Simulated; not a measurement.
# Cu2C2O6, r2SCAN: a self-consistent calculation at fixed positions

Program: an electronic-structure code (development build), plane waves with its own PAW datasets. The cell is a slab in vacuum. It was generated, and needn't be a real material.

## Input

Lengths are in Å, energies in eV and positions fractional. Keys for the starting density, mixing and convergence are left out.

```yaml
crystal:
  lattice:
    - [5.77591, 0.0, 0.0]
    - [-0.191038, 4.78081, 0.0]
    - [0.0, 0.0, 13.370622]
  atoms:
    - { symbol: Cu, position: [0.785135, 0.671731, 0.165568] }
    - { symbol: Cu, position: [0.290934, 0.154954, 0.163618] }
    - { symbol: C, position: [0.705654, 0.198365, 0.035535] }
    - { symbol: C, position: [0.19071, 0.667993, 0.038983] }
    - { symbol: O, position: [0.704661, 0.445991, 0.035712] }
    - { symbol: O, position: [0.614428, 0.045725, 0.103753] }
    - { symbol: O, position: [0.448637, 0.541929, 0.228295] }
    - { symbol: O, position: [0.213095, 0.417883, 0.033573] }
    - { symbol: O, position: [0.954564, 0.294519, 0.227832] }
    - { symbol: O, position: [0.131269, 0.823596, 0.107919] }
kpoints:
  mp_grid: { grid: [3, 4, 1], shift: [0.0, 0.5, 0.0] }
magnetization:
  spin_polarized: false
scf:
  occupations: { method: fermi_dirac }
  lower_state_search: "off"
hamiltonian:
  pseudopotentials: { kind: paw }
  xc: r2scan
basis:
  ecutwfc: 500
```

## Result

- Free energy: -17161.6672 eV per cell, -1716.1667 eV per atom (its zero depends on the PAW datasets)
- Energy extrapolated to zero smearing: -17161.5538 eV per cell
- Valence electrons: 82
- k-points at the start of the run: 6
- Spin: not polarised

Electrons near each atom are the smooth valence density's integral over a sphere (radii in Å: Cu 1.40, C 1.06, O 0.95). The spheres may overlap, only waves up to 11 Å⁻¹ are summed, and the values aren't ionic charges.

| Atom | Electrons |
|---|---|
| Cu 1 | 18.11 |
| Cu 2 | 18.31 |
| C 3 | 5.46 |
| C 4 | 5.42 |
| O 5 | 6.02 |
| O 6 | 5.90 |
| O 7 | 5.32 |
| O 8 | 5.93 |
| O 9 | 5.30 |
| O 10 | 5.95 |

Long-wave Fourier components of the smooth valence density, as its integral over the cell times exp(-iG·r), in electrons:

| h k l | d, Å | Re | Im |
|---|---|---|---|
| 0 0 1 | 13.371 | 48.8 | -55.5 |
| 0 0 2 | 6.685 | -8.96 | -52.8 |
| 1 0 0 | 5.771 | -0.99 | -0.38 |
| 1 0 1 | 5.299 | -1.01 | 0.32 |
| 1 0 -1 | 5.299 | -0.47 | -0.91 |
| 0 1 0 | 4.781 | -8.05 | -4.39 |
| 0 1 1 | 4.502 | -5.79 | 0.86 |
| 0 1 -1 | 4.502 | -2.20 | -5.34 |
| 0 0 3 | 4.457 | -28.7 | -11.1 |
| 1 0 2 | 4.369 | -0.64 | 0.79 |
| 1 0 -2 | 4.369 | 0.31 | -0.94 |
| 0 1 2 | 3.889 | -0.33 | -3.10 |
| 0 1 -2 | 3.889 | -2.12 | 1.75 |
| 1 -1 0 | 3.756 | 13.5 | -17.2 |

This state isn't known to be the ground state.
